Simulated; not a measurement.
# Ti2Ag, PBEsol +U with spin-orbit coupling: a self-consistent calculation at fixed positions

Program: an electronic-structure code (development build), plane waves with its own PAW datasets. The cell is a crystal's, with a point defect. It was generated, and needn't be a real material.

## Input

Lengths are in Å, energies in eV and positions fractional. Keys for the starting density, mixing and convergence are left out.

```yaml
crystal:
  lattice:
    - [4.294953, 0.059718, 0.068806]
    - [0.059718, 4.186902, 0.025162]
    - [0.064912, 0.023738, 4.041612]
  atoms:
    - { symbol: Ti, position: [0.004305, 0.49228, 0.486265], spin: 1, spin_axis: [0.01606, 0.00587, 0.99985] }
    - { symbol: Ag, position: [0.995945, 0.029662, 0.983072] }
    - { symbol: Ti, position: [0.500037, 0.515751, 0.999525], spin: 1, spin_axis: [0.01606, 0.00587, 0.99985] }
kpoints:
  mp_grid: { grid: [4, 4, 5], shift: [0.0, 0.5, 0.5] }
magnetization:
  noncollinear: true
  spin_orbit: true
scf:
  occupations: { method: fermi_dirac }
hamiltonian:
  pseudopotentials: { kind: paw_fr }
  xc: pbesol
  hubbard:
    projectors: all-electron-ortho-atomic
    sites: [{ species: Ti, l: d, u: 5.08, j: 0.51 }]
basis:
  ecutwfc: 420
```

## Result

- Free energy: -12464.7430 eV per cell, -4154.9143 eV per atom (its zero depends on the PAW datasets)
- Energy extrapolated to zero smearing: -12464.7232 eV per cell
- Valence electrons: 43
- k-points at the start of the run: 80
- Spin: spinor wavefunctions
- Total spin moment of the cell: about (-0.1, 0.8, -0.1) μB

Electrons near each atom are the smooth valence density's integral over a sphere (radii in Å: Ti 1.40, Ag 1.40). The spheres may overlap, only waves up to 11 Å⁻¹ are summed, and the values aren't ionic charges. The spin moments are the program's own, under a smooth weight round each atom that overlaps its neighbours', so an atom can show some of a neighbour's spin and they needn't add up to the total.

| Atom | Electrons | Spin moment (x, y, z), μB |
|---|---|---|
| Ti 1 | 10.78 | -0.15, 1.70, -0.16 |
| Ag 2 | 18.15 | 0.00, 0.04, 0.00 |
| Ti 3 | 10.55 | 0.09, -1.32, 0.11 |

Eigenvalues of the Hubbard occupation matrices (spin and orbital together):

- Ti 1 3d: 0.02 0.02 0.03 0.04 0.05 0.05 0.06 0.84 0.85 0.90
- Ti 3 3d: 0.02 0.03 0.05 0.06 0.07 0.08 0.10 0.12 0.96 0.97

Long-wave Fourier components of the smooth valence density, as its integral over the cell times exp(-iG·r), in electrons:

| h k l | d, Å | Re | Im |
|---|---|---|---|
| 1 0 0 | 4.292 | 15.5 | 0.15 |
| 0 1 0 | 4.186 | -2.95 | -2.40 |
| 0 0 1 | 4.040 | 14.8 | 0.85 |
| 1 1 0 | 3.039 | 12.4 | -2.92 |
| 1 0 1 | 2.990 | -2.00 | 1.20 |
| 1 -1 0 | 2.956 | 12.0 | 3.88 |
| 0 1 1 | 2.923 | 12.3 | 0.65 |
| 1 0 -1 | 2.896 | -1.83 | -0.16 |
| 0 1 -1 | 2.891 | 11.8 | -3.10 |
| 1 1 1 | 2.465 | 22.9 | -0.51 |
| 1 -1 1 | 2.401 | 21.8 | 3.91 |
| 1 1 -1 | 2.394 | 21.9 | -3.73 |
| 1 -1 -1 | 2.370 | 21.9 | 0.68 |
| 2 0 0 | 2.146 | 19.7 | 0.17 |

A later search on this cell and these settings reached a state 1.9 meV per atom lower, so the state above isn't the ground state.
